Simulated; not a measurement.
# Sn4Zn4Ba2, PBE0: a self-consistent calculation at fixed positions

Program: an electronic-structure code (development build), plane waves with its own PAW datasets. The cell is strained, with displaced atoms. It was generated, and needn't be a real material.

## Input

Lengths are in Å, energies in eV and positions fractional. Keys for the starting density, mixing and convergence are left out.

```yaml
crystal:
  lattice:
    - [4.857942, 0.007927, -0.121092]
    - [0.007927, 4.712368, -0.107559]
    - [-0.292533, -0.259839, 10.642789]
  atoms:
    - { symbol: Sn, position: [0.991143, 0.481636, 0.870641] }
    - { symbol: Sn, position: [0.515784, 0.985764, 0.149574] }
    - { symbol: Zn, position: [0.004293, 0.45951, 0.638412] }
    - { symbol: Zn, position: [0.486185, 0.04965, 0.359375] }
    - { symbol: Ba, position: [0.039604, 0.561375, 0.272789] }
    - { symbol: Ba, position: [0.497268, 0.990005, 0.756803] }
    - { symbol: Sn, position: [0.996333, 0.964137, 0.48871] }
    - { symbol: Sn, position: [0.501314, 0.497856, 0.508727] }
    - { symbol: Zn, position: [0.961695, 0.985002, 0.994446] }
    - { symbol: Zn, position: [0.533517, 0.50555, 0.016032] }
kpoints:
  mp_grid: { grid: [3, 3, 1], shift: [0, 0, 0] }
magnetization:
  spin_polarized: false
scf:
  occupations: { method: cold, width: 0.0169 }
hamiltonian:
  pseudopotentials: { kind: paw }
  xc: pbe0
basis:
  ecutwfc: 420
```

## Result

The hybrid ran on the mesh above. Its free energy and density were then corrected to a 4×4×2 mesh, by adding the change that a PBE run showed between the two meshes.

- Free energy: -49295.3499 eV per cell, -4929.5350 eV per atom (its zero depends on the PAW datasets)
- Valence electrons: 124
- k-points at the start of the run: 5
- Spin: not polarised

Electrons near each atom are the smooth valence density's integral over a sphere (radii in Å: Sn 1.40, Zn 1.40, Ba 1.40). The spheres may overlap, only waves up to 11 Å⁻¹ are summed, and the values aren't ionic charges.

| Atom | Electrons |
|---|---|
| Sn 1 | 12.42 |
| Sn 2 | 12.49 |
| Zn 3 | 11.36 |
| Zn 4 | 11.60 |
| Ba 5 | 7.47 |
| Ba 6 | 7.41 |
| Sn 7 | 12.33 |
| Sn 8 | 12.34 |
| Zn 9 | 11.16 |
| Zn 10 | 11.17 |

Long-wave Fourier components of the smooth valence density, as its integral over the cell times exp(-iG·r), in electrons:

| h k l | d, Å | Re | Im |
|---|---|---|---|
| 0 0 1 | 10.623 | -2.15 | -2.09 |
| 0 0 2 | 5.312 | 22.3 | 1.98 |
| 1 0 0 | 4.853 | -0.17 | 3.80 |
| 0 1 0 | 4.708 | -0.05 | 0.34 |
| 1 0 -1 | 4.504 | 1.12 | -14.2 |
| 0 1 -1 | 4.382 | -2.70 | 22.0 |
| 1 0 1 | 4.329 | -1.33 | 26.3 |
| 0 1 1 | 4.231 | 3.56 | -17.8 |
| 1 0 -2 | 3.680 | 1.49 | -0.56 |
| 0 1 -2 | 3.609 | -4.72 | -1.21 |
| 0 0 3 | 3.541 | 1.08 | 0.84 |
| 1 0 2 | 3.493 | 4.29 | 10.9 |
| 0 1 2 | 3.444 | -1.56 | 5.32 |
| 1 1 0 | 3.382 | -7.79 | 3.68 |

This state isn't known to be the ground state.
